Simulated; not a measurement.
# CdGa2Te3Se, r2SCAN: a self-consistent calculation at fixed positions

Program: an electronic-structure code (development build), plane waves with its own PAW datasets. The cell is a crystal's, with a point defect. It was generated, and needn't be a real material.

## Input

Lengths are in Å, energies in eV and positions fractional. Keys for the starting density, mixing and convergence are left out.

```yaml
crystal:
  lattice:
    - [0.011895, 5.992077, 0.028346]
    - [5.973694, 0.011895, -0.014455]
    - [3.006804, 2.974515, -5.778427]
  atoms:
    - { symbol: Cd, position: [0.019693, 0.997964, 0.982303] }
    - { symbol: Ga, position: [0.755155, 0.25309, 0.494079] }
    - { symbol: Ga, position: [0.479187, 0.502442, 0.995179] }
    - { symbol: Te, position: [0.397783, 0.393803, 0.721101] }
    - { symbol: Se, position: [0.58848, 0.148017, 0.254484] }
    - { symbol: Te, position: [0.89833, 0.871381, 0.700361] }
    - { symbol: Te, position: [0.154898, 0.605689, 0.265061] }
kpoints:
  mp_grid: { grid: [4, 4, 3], shift: [0.0, 0.5, 0.5] }
magnetization:
  spin_polarized: false
scf:
  occupations: { method: methfessel_paxton, width: 0.2407 }
  lower_state_search: "off"
hamiltonian:
  pseudopotentials: { kind: paw }
  xc: r2scan
basis:
  ecutwfc: 500
```

## Result

- Free energy: -42314.3092 eV per cell, -6044.9013 eV per atom (its zero depends on the PAW datasets)
- Energy extrapolated to zero smearing: -42314.3092 eV per cell
- Valence electrons: 110
- k-points at the start of the run: 24
- Spin: not polarised

Electrons near each atom are the smooth valence density's integral over a sphere (radii in Å: Cd 1.40, Ga 1.40, Te 1.40, Se 1.40). The spheres may overlap, only waves up to 11 Å⁻¹ are summed, and the values aren't ionic charges.

| Atom | Electrons |
|---|---|
| Cd 1 | 18.77 |
| Ga 2 | 12.17 |
| Ga 3 | 12.23 |
| Te 4 | 14.30 |
| Se 5 | 15.01 |
| Te 6 | 14.20 |
| Te 7 | 14.27 |

Long-wave Fourier components of the smooth valence density, as its integral over the cell times exp(-iG·r), in electrons:

| h k l | d, Å | Re | Im |
|---|---|---|---|
| 0 0 1 | 5.785 | 9.22 | 0.36 |
| 1 0 0 | 5.341 | 1.90 | 4.06 |
| 0 1 1 | 5.319 | 1.34 | 11.7 |
| 1 0 1 | 5.300 | 1.33 | -9.16 |
| 0 1 0 | 5.297 | 2.57 | -12.5 |
| 1 1 1 | 4.239 | 17.0 | -0.77 |
| 1 -1 0 | 4.222 | 15.9 | -3.94 |
| 1 -1 -1 | 3.427 | 28.8 | -43.6 |
| 1 1 0 | 3.425 | 37.4 | 41.7 |
| 1 1 2 | 3.414 | 37.4 | -38.0 |
| 1 -1 1 | 3.394 | 30.6 | 42.7 |
| 1 0 -1 | 3.257 | 4.52 | -17.5 |
| 0 1 2 | 3.247 | 8.94 | -5.72 |
| 0 1 -1 | 3.233 | 8.80 | 6.98 |

This state isn't known to be the ground state.
